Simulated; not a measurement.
# CoO3Ca, r2SCAN +U: a self-consistent calculation at fixed positions

Program: an electronic-structure code (development build), plane waves with its own PAW datasets. The cell is a known structure type with other elements put in, at an estimated volume. It was generated, and needn't be a real material.

## Input

Lengths are in Å, energies in eV and positions fractional. Keys for the starting density, mixing and convergence are left out.

```yaml
crystal:
  lattice:
    - [3.86361591, 0.0, 0.0]
    - [0.0, 3.86361591, 0.0]
    - [0.0, 0.0, 3.86361591]
  atoms:
    - { symbol: Co, position: [0.0, 0.0, 0.0], spin: 5.0 }
    - { symbol: O, position: [0.5, 0.0, 0.0] }
    - { symbol: O, position: [0.0, 0.5, 0.0] }
    - { symbol: O, position: [0.0, 0.0, 0.5] }
    - { symbol: Ca, position: [0.5, 0.5, 0.5] }
kpoints:
  mp_grid: { grid: [5, 5, 5], shift: [0.5, 0.5, 0.5] }
magnetization:
  spin_polarized: true
scf:
  occupations: { method: gaussian, width: 0.0417 }
hamiltonian:
  pseudopotentials: { kind: paw }
  xc: r2scan
  hubbard:
    projectors: all-electron-ortho-atomic
    sites: [{ species: Co, l: d, u_eff: 1.53 }]
basis:
  ecutwfc: 500
```

## Result

- Free energy: -8659.4993 eV per cell, -1731.8999 eV per atom (its zero depends on the PAW datasets)
- Energy extrapolated to zero smearing: -8659.4988 eV per cell
- Valence electrons: 45
- k-points at the start of the run: 63 (the crystal's symmetry wasn't imposed)
- Spin: collinear
- Total spin moment of the cell: about 3.1 μB

Electrons near each atom are the smooth valence density's integral over a sphere (radii in Å: Co 1.39, O 0.95, Ca 1.40). The spheres may overlap, only waves up to 11 Å⁻¹ are summed, and the values aren't ionic charges. The spin moments are the program's own, from other spheres that don't overlap.

| Atom | Electrons | Spin moment, μB |
|---|---|---|
| Co 1 | 17.38 | 2.43 |
| O 2 | 5.66 | 0.15 |
| O 3 | 5.66 | 0.15 |
| O 4 | 5.66 | 0.15 |
| Ca 5 | 8.23 | 0.00 |

Eigenvalues of the Hubbard occupation matrices (spin up; spin down):

- Co 1 3d: 0.86 0.86 1.00 1.00 1.00; 0.25 0.25 0.39 0.39 0.98

Long-wave Fourier components of the smooth valence density, as the integral over the cell of the density times exp(-iG·r), in electrons:

| h k l | d, Å | Re | Im |
|---|---|---|---|
| 0 0 1 | 3.864 | 12.1 | 0.00 |
| 0 1 0 | 3.864 | 12.1 | 0.00 |
| 1 0 0 | 3.864 | 12.1 | 0.00 |
| 0 1 1 | 2.732 | 12.6 | 0.00 |
| 0 1 -1 | 2.732 | 12.6 | 0.00 |
| 1 0 1 | 2.732 | 12.6 | 0.00 |
| 1 0 -1 | 2.732 | 12.6 | 0.00 |
| 1 1 0 | 2.732 | 12.6 | 0.00 |
| 1 -1 0 | 2.732 | 12.6 | 0.00 |
| 1 1 1 | 2.231 | -4.21 | 0.00 |
| 1 1 -1 | 2.231 | -4.21 | 0.00 |
| 1 -1 1 | 2.231 | -4.21 | 0.00 |
| 1 -1 -1 | 2.231 | -4.26 | 0.00 |
| 0 0 2 | 1.932 | 21.1 | 0.00 |

This state isn't known to be the ground state.
